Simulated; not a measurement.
# Al3Gd3Ge2Ni, PBE +U: a self-consistent calculation at fixed positions

Program: an electronic-structure code (development build), plane waves with its own PAW datasets. The cell is a known structure type with other elements put in, at an estimated volume. It was generated, and needn't be a real material.

## Input

Lengths are in Å, energies in eV and positions fractional. Keys for the starting density, mixing and convergence are left out.

```yaml
crystal:
  lattice:
    - [6.944046, 0.0, 0.0]
    - [0.0, 6.944046, 0.0]
    - [0.0, 0.0, 4.15407478]
  atoms:
    - { symbol: Al, position: [0.2268, 0.0, 0.5] }
    - { symbol: Al, position: [0.7732, 0.7732, 0.5] }
    - { symbol: Al, position: [0.0, 0.2268, 0.5] }
    - { symbol: Gd, position: [0.5963, 0.0, 0.0] }
    - { symbol: Gd, position: [0.4037, 0.4037, 0.0] }
    - { symbol: Gd, position: [0.0, 0.5963, 0.0] }
    - { symbol: Ge, position: [0.33333, 0.66667, 0.5] }
    - { symbol: Ge, position: [0.66667, 0.33333, 0.5] }
    - { symbol: Ni, position: [0.0, 0.0, 0.0] }
kpoints:
  mp_grid: { grid: [3, 3, 4], shift: [0.5, 0.5, 0.0] }
magnetization:
  spin_polarized: true
scf:
  occupations: { method: gaussian, width: 0.0119 }
hamiltonian:
  pseudopotentials: { kind: paw }
  xc: pbe
  hubbard:
    projectors: atomic
    sites:
      - { species: Gd, l: f, u_eff: 3.57 }
      - { species: Ni, l: d, u_eff: 5.77 }
basis:
  ecutwfc: 420
```

## Result

- Free energy: -44036.8323 eV per cell, -4892.9814 eV per atom (its zero depends on the PAW datasets)
- Energy extrapolated to zero smearing: -44036.8321 eV per cell
- Valence electrons: 109
- k-points at the start of the run: 12
- Spin: collinear
- Total spin moment of the cell: about 23.0 μB

Electrons near each atom are the smooth valence density's integral over a sphere (radii in Å: Al 1.40, Gd 1.40, Ge 1.40, Ni 1.38). The spheres may overlap, only waves up to 11 Å⁻¹ are summed, and the values aren't ionic charges. The spin moments are the program's own, from other spheres that don't overlap.

| Atom | Electrons | Spin moment, μB |
|---|---|---|
| Al 1 | 2.24 | 0.02 |
| Al 2 | 2.03 | 0.10 |
| Al 3 | 2.24 | 0.02 |
| Gd 4 | 15.76 | 7.16 |
| Gd 5 | 15.84 | 7.15 |
| Gd 6 | 15.76 | 7.16 |
| Ge 7 | 13.00 | -0.02 |
| Ge 8 | 13.00 | -0.02 |
| Ni 9 | 17.61 | 0.14 |

Long-wave Fourier components of the smooth valence density, as its integral over the cell times exp(-iG·r), in electrons:

| h k l | d, Å | Re | Im |
|---|---|---|---|
| 0 1 0 | 6.944 | -3.20 | 0.04 |
| 1 0 0 | 6.944 | -3.20 | 0.04 |
| 1 1 0 | 4.910 | 20.8 | 26.6 |
| 1 -1 0 | 4.910 | -2.73 | 0.00 |
| 0 0 1 | 4.154 | 28.1 | 0.00 |
| 0 1 1 | 3.565 | 16.6 | 0.05 |
| 0 1 -1 | 3.565 | 16.6 | 0.05 |
| 1 0 1 | 3.565 | 16.6 | 0.05 |
| 1 0 -1 | 3.565 | 16.6 | 0.05 |
| 0 2 0 | 3.472 | 23.1 | -0.01 |
| 2 0 0 | 3.472 | 23.1 | -0.01 |
| 1 1 1 | 3.171 | -19.4 | 23.6 |
| 1 1 -1 | 3.171 | -19.4 | 23.6 |
| 1 -1 1 | 3.171 | 16.3 | 0.00 |

This state isn't known to be the ground state.
